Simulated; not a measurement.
# PrTe, PBE with spin-orbit coupling: a self-consistent calculation at fixed positions

Program: an electronic-structure code (development build), plane waves with its own PAW datasets. The cell is strained, with displaced atoms. It was generated, and needn't be a real material.

## Input

Lengths are in Å, energies in eV and positions fractional. Keys for the starting density, mixing and convergence are left out.

```yaml
crystal:
  lattice:
    - [-0.069802, 3.132279, 3.135571]
    - [3.057187, -0.014395, 3.080164]
    - [3.039942, 3.059627, 0.00285]
  atoms:
    - { symbol: Pr, position: [0.080419, 0.969591, 0.025045], spin: 2, spin_axis: [0.40824, 0.12213, 0.90467] }
    - { symbol: Te, position: [0.495918, 0.594625, 0.469128] }
kpoints:
  mp_grid: { grid: [5, 5, 5], shift: [0.0, 0.0, 0.5] }
magnetization:
  noncollinear: true
  spin_orbit: true
scf:
  occupations: { method: fermi_dirac }
hamiltonian:
  pseudopotentials: { kind: paw_fr }
  xc: pbe
basis:
  ecutwfc: 420
```

## Result

- Free energy: -13925.8501 eV per cell, -6962.9250 eV per atom (its zero depends on the PAW datasets)
- Energy extrapolated to zero smearing: -13925.7702 eV per cell
- Valence electrons: 29
- k-points at the start of the run: 125
- Spin: spinor wavefunctions
- Total spin moment of the cell: about (1.6, -1.7, 0.8) μB

Electrons near each atom are the smooth valence density's integral over a sphere (radii in Å: Pr 1.40, Te 1.40). The spheres may overlap, only waves up to 11 Å⁻¹ are summed, and the values aren't ionic charges. The spin moments are the program's own, under a smooth weight round each atom that overlaps its neighbours', so an atom can show some of a neighbour's spin and they needn't add up to the total.

| Atom | Electrons | Spin moment (x, y, z), μB |
|---|---|---|
| Pr 1 | 10.62 | 1.31, -1.38, 0.62 |
| Te 2 | 14.41 | 0.00, 0.00, 0.00 |

Long-wave Fourier components of the smooth valence density, as its integral over the cell times exp(-iG·r), in electrons:

| h k l | d, Å | Re | Im |
|---|---|---|---|
| 1 0 0 | 3.653 | -4.71 | -3.80 |
| 0 1 0 | 3.567 | -2.07 | 7.44 |
| 1 1 1 | 3.545 | -3.83 | 0.78 |
| 0 0 1 | 3.541 | -3.69 | -3.18 |
| 1 1 0 | 3.106 | 13.8 | -7.07 |
| 1 0 1 | 3.102 | 14.1 | -1.53 |
| 0 1 1 | 3.082 | 14.7 | -3.55 |
| 1 -1 0 | 2.217 | 8.06 | 1.87 |
| 2 1 1 | 2.215 | 8.22 | -5.02 |
| 1 0 -1 | 2.206 | 9.76 | -2.24 |
| 0 1 -1 | 2.175 | 7.62 | -3.66 |
| 1 2 1 | 2.170 | 6.76 | -6.36 |
| 1 1 2 | 2.156 | 8.92 | -2.97 |
| 2 0 1 | 1.897 | -4.48 | -3.31 |

This state isn't known to be the ground state. An open f shell has many self-consistent states, and a run often ends in a higher one.
